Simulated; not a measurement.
# Mn4V8O16, a composed functional: a self-consistent calculation at fixed positions

Program: an electronic-structure code (development build), plane waves with its own PAW datasets. The cell is a slab in vacuum. It was generated, and needn't be a real material.

## Input

Lengths are in Å, energies in eV and positions fractional. Keys for the starting density, mixing and convergence are left out.

```yaml
crystal:
  lattice:
    - [5.884409, 0.0, 0.0]
    - [-0.046971, -6.288241, 0.0]
    - [0.0, 0.0, 21.29321]
  atoms:
    - { symbol: Mn, position: [0.680033, 0.350973, 0.123775] }
    - { symbol: Mn, position: [0.177497, 0.83929, 0.313629] }
    - { symbol: Mn, position: [0.199497, 0.335939, 0.017864] }
    - { symbol: Mn, position: [0.712397, 0.815216, 0.217581] }
    - { symbol: V, position: [0.215035, 0.045374, 0.1707] }
    - { symbol: V, position: [0.700519, 0.600885, 0.378069] }
    - { symbol: V, position: [0.954436, 0.807285, 0.081508] }
    - { symbol: V, position: [0.4658, 0.394652, 0.269724] }
    - { symbol: V, position: [0.2012, 0.540565, 0.173361] }
    - { symbol: V, position: [0.67644, 0.085165, 0.356236] }
    - { symbol: V, position: [0.385573, 0.790479, 0.077768] }
    - { symbol: V, position: [0.966144, 0.354808, 0.27364] }
    - { symbol: O, position: [0.181033, 0.596924, 0.061864] }
    - { symbol: O, position: [0.70974, 0.122419, 0.2793] }
    - { symbol: O, position: [0.984223, 0.346867, 0.173539] }
    - { symbol: O, position: [0.49975, 0.871239, 0.374855] }
    - { symbol: O, position: [0.220374, 0.037006, 0.077682] }
    - { symbol: O, position: [0.684311, 0.5762, 0.274126] }
    - { symbol: O, position: [0.427689, 0.333399, 0.189587] }
    - { symbol: O, position: [0.885088, 0.861683, 0.378853] }
    - { symbol: O, position: [0.435279, 0.808668, 0.17159] }
    - { symbol: O, position: [0.947638, 0.379193, 0.372528] }
    - { symbol: O, position: [0.658473, 0.020676, 0.07314] }
    - { symbol: O, position: [0.185926, 0.584412, 0.275246] }
    - { symbol: O, position: [0.982677, 0.843668, 0.171553] }
    - { symbol: O, position: [0.515506, 0.306397, 0.378679] }
    - { symbol: O, position: [0.702403, 0.588879, 0.069007] }
    - { symbol: O, position: [0.230247, 0.136509, 0.276467] }
kpoints:
  mp_grid: { grid: [3, 3, 1], shift: [0.0, 0.0, 0.0] }
magnetization:
  spin_polarized: false
scf:
  occupations: { method: gaussian, width: 0.0315 }
  lower_state_search: "off"
hamiltonian:
  pseudopotentials: { kind: paw }
  xc: { exchange: r2scan, correlation: pbesol }
basis:
  ecutwfc: 500
```

## Result

- Free energy: -48109.6299 eV per cell, -1718.2011 eV per atom (its zero depends on the PAW datasets)
- Energy extrapolated to zero smearing: -48109.6258 eV per cell
- Valence electrons: 260
- k-points at the start of the run: 5
- Spin: not polarised

Electrons near each atom are the smooth valence density's integral over a sphere (radii in Å: Mn 1.40, V 1.40, O 0.95). The spheres may overlap, only waves up to 11 Å⁻¹ are summed, and the values aren't ionic charges.

| Atom | Electrons |
|---|---|
| Mn 1 | 14.40 |
| Mn 2 | 14.53 |
| Mn 3 | 14.13 |
| Mn 4 | 14.86 |
| V 5 | 12.62 |
| V 6 | 12.21 |
| V 7 | 12.61 |
| V 8 | 13.49 |
| V 9 | 12.98 |
| V 10 | 14.23 |
| V 11 | 13.27 |
| V 12 | 12.49 |
| O 13 | 5.89 |
| O 14 | 5.84 |
| O 15 | 5.80 |
| O 16 | 5.75 |
| O 17 | 5.77 |
| O 18 | 5.86 |
| O 19 | 5.88 |
| O 20 | 5.70 |
| O 21 | 5.79 |
| O 22 | 5.59 |
| O 23 | 5.56 |
| O 24 | 5.83 |
| O 25 | 5.85 |
| O 26 | 5.71 |
| O 27 | 5.67 |
| O 28 | 5.69 |

Long-wave Fourier components of the smooth valence density, as its integral over the cell times exp(-iG·r), in electrons:

| h k l | d, Å | Re | Im |
|---|---|---|---|
| 0 0 1 | 21.293 | 47.7 | -192 |
| 0 0 2 | 10.647 | -56.8 | -29.1 |
| 0 0 3 | 7.098 | 24.3 | -26.1 |
| 0 1 0 | 6.288 | -10.7 | 8.56 |
| 0 1 1 | 6.031 | 1.18 | 10.9 |
| 0 1 -1 | 6.031 | -11.7 | -2.15 |
| 1 0 0 | 5.884 | -1.72 | -3.10 |
| 1 0 1 | 5.672 | 11.4 | -27.3 |
| 1 0 -1 | 5.672 | 4.59 | -33.0 |
| 0 1 2 | 5.414 | 13.4 | 5.87 |
| 0 1 -2 | 5.414 | -6.87 | 2.04 |
| 0 0 4 | 5.323 | -27.1 | -38.2 |
| 1 0 2 | 5.150 | -25.1 | -11.8 |
| 1 0 -2 | 5.150 | 28.2 | 0.92 |

This state isn't known to be the ground state.
